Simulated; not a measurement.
# Er4In2, PBE +U: a self-consistent calculation at fixed positions

Program: an electronic-structure code (development build), plane waves with its own PAW datasets. The cell is strained, with displaced atoms. It was generated, and needn't be a real material.

## Input

Lengths are in Å, energies in eV and positions fractional. Keys for the starting density, mixing and convergence are left out.

```yaml
crystal:
  lattice:
    - [2.457008, 4.437646, 0.048068]
    - [-2.582753, 4.510245, 0.033221]
    - [0.018449, 0.058322, 6.259263]
  atoms:
    - { symbol: Er, position: [0.983782, 0.025496, 0.01154], spin: 3.0 }
    - { symbol: Er, position: [0.991948, 0.998415, 0.477997], spin: 3.0 }
    - { symbol: Er, position: [0.332272, 0.345721, 0.755278], spin: 3.0 }
    - { symbol: Er, position: [0.643894, 0.689631, 0.267274], spin: 3.0 }
    - { symbol: In, position: [0.344479, 0.307301, 0.262882], spin: 0.0 }
    - { symbol: In, position: [0.708695, 0.648581, 0.744673], spin: 0.0 }
kpoints:
  mp_grid: { grid: [4, 4, 3], shift: [0.0, 0.0, 0.0] }
magnetization:
  spin_polarized: true
scf:
  occupations: { method: fermi_dirac, width: 0.1035 }
hamiltonian:
  pseudopotentials: { kind: paw }
  xc: pbe
  hubbard:
    projectors: all-electron-ortho-atomic
    sites: [{ species: Er, l: f, u_eff: 5.09 }]
basis:
  ecutwfc: 420
```

## Result

- Free energy: -59542.4666 eV per cell, -9923.7444 eV per atom (its zero depends on the PAW datasets)
- Energy extrapolated to zero smearing: -59542.3573 eV per cell
- Valence electrons: 114
- k-points at the start of the run: 26
- Spin: collinear
- Total spin moment of the cell: about 13.2 μB

Electrons near each atom are the smooth valence density's integral over a sphere (radii in Å: Er 1.40, In 1.40). The spheres may overlap, only waves up to 11 Å⁻¹ are summed, and the values aren't ionic charges. The spin moments are the program's own, from other spheres that don't overlap.

| Atom | Electrons | Spin moment, μB |
|---|---|---|
| Er 1 | 19.96 | 3.14 |
| Er 2 | 20.00 | 3.15 |
| Er 3 | 19.98 | 3.03 |
| Er 4 | 20.02 | 3.09 |
| In 5 | 11.78 | -0.01 |
| In 6 | 11.74 | -0.01 |

Long-wave Fourier components of the smooth valence density, as its integral over the cell times exp(-iG·r), in electrons:

| h k l | d, Å | Re | Im |
|---|---|---|---|
| 0 0 1 | 6.258 | -2.64 | -4.01 |
| 1 1 0 | 4.472 | 6.66 | 0.98 |
| 0 1 0 | 4.444 | 9.09 | -2.10 |
| 1 0 0 | 4.337 | 7.35 | 2.57 |
| 1 1 1 | 3.671 | -12.8 | -3.11 |
| 0 1 1 | 3.630 | 13.2 | -13.1 |
| 0 1 -1 | 3.617 | -11.9 | 4.37 |
| 1 1 -1 | 3.607 | 15.4 | 2.53 |
| 1 0 1 | 3.589 | 12.2 | 0.55 |
| 1 0 -1 | 3.541 | -9.48 | -1.90 |
| 0 0 2 | 3.129 | -16.0 | 6.75 |
| 1 2 0 | 2.599 | 63.9 | -4.24 |
| 1 1 2 | 2.587 | 44.8 | -1.27 |
| 0 1 2 | 2.563 | 41.7 | -2.14 |

This state isn't known to be the ground state. An open f shell has many self-consistent states, and a run often ends in a higher one.
